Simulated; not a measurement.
# OH, PBE: a self-consistent calculation at fixed positions

Program: an electronic-structure code (development build), plane waves with its own PAW datasets. The system is an isolated atom, molecule or cluster in a periodic box.

## Input

Lengths are in Å, energies in eV and positions fractional. Keys for the starting density, mixing and convergence are left out.

```yaml
crystal:
  lattice:
    - [8.523157, 0.0, 0.0]
    - [0.0, 9.545422, 0.0]
    - [0.0, 0.0, 8.849322]
  atoms:
    - { symbol: O, position: [0.50466476, 0.453095144, 0.478940374], spin: 1.0 }
    - { symbol: H, position: [0.49533524, 0.546904856, 0.521059626] }
kpoints:
  mp_grid: { grid: [1, 1, 1], shift: [0.0, 0.0, 0.0] }
magnetization:
  spin_polarized: true
scf:
  occupations: { method: fermi_dirac }
hamiltonian:
  pseudopotentials: { kind: paw }
  xc: pbe
basis:
  ecutwfc: 420
```

## Result

- Free energy: -580.2190 eV per cell, -290.1095 eV per atom (its zero depends on the PAW datasets)
- Energy extrapolated to zero smearing: -580.2124 eV per cell
- Valence electrons: 7
- k-points at the start of the run: 1
- Spin: collinear
- Total spin moment of the cell: about 1.0 μB

Electrons near each atom are the smooth valence density's integral over a sphere (radii in Å: O 0.95, H 0.66). The spheres may overlap, only waves up to 11 Å⁻¹ are summed, and the values aren't ionic charges. The spin moments are the program's own, from other spheres that don't overlap.

| Atom | Electrons | Spin moment, μB |
|---|---|---|
| O 1 | 5.48 | 0.32 |
| H 2 | 1.04 | -0.01 |

Long-wave Fourier components of the smooth valence density, as its integral over the cell times exp(-iG·r), in electrons:

| h k l | d, Å | Re | Im |
|---|---|---|---|
| 0 1 0 | 9.545 | -6.44 | -1.59 |
| 0 0 1 | 8.849 | -6.60 | -0.71 |
| 1 0 0 | 8.523 | -6.69 | 0.16 |
| 0 1 1 | 6.490 | 5.86 | 2.16 |
| 0 1 -1 | 6.490 | 6.30 | 0.84 |
| 1 1 0 | 6.358 | 6.22 | 1.37 |
| 1 -1 0 | 6.358 | 6.10 | -1.66 |
| 1 0 1 | 6.139 | 6.34 | 0.53 |
| 1 0 -1 | 6.139 | 6.29 | -0.83 |
| 1 1 1 | 5.163 | -5.69 | -1.93 |
| 1 1 -1 | 5.163 | -6.07 | -0.66 |
| 1 -1 1 | 5.163 | -6.00 | 0.94 |
| 1 -1 -1 | 5.163 | -5.54 | 2.20 |
| 0 2 0 | 4.773 | 5.00 | 2.69 |

This state isn't known to be the ground state.
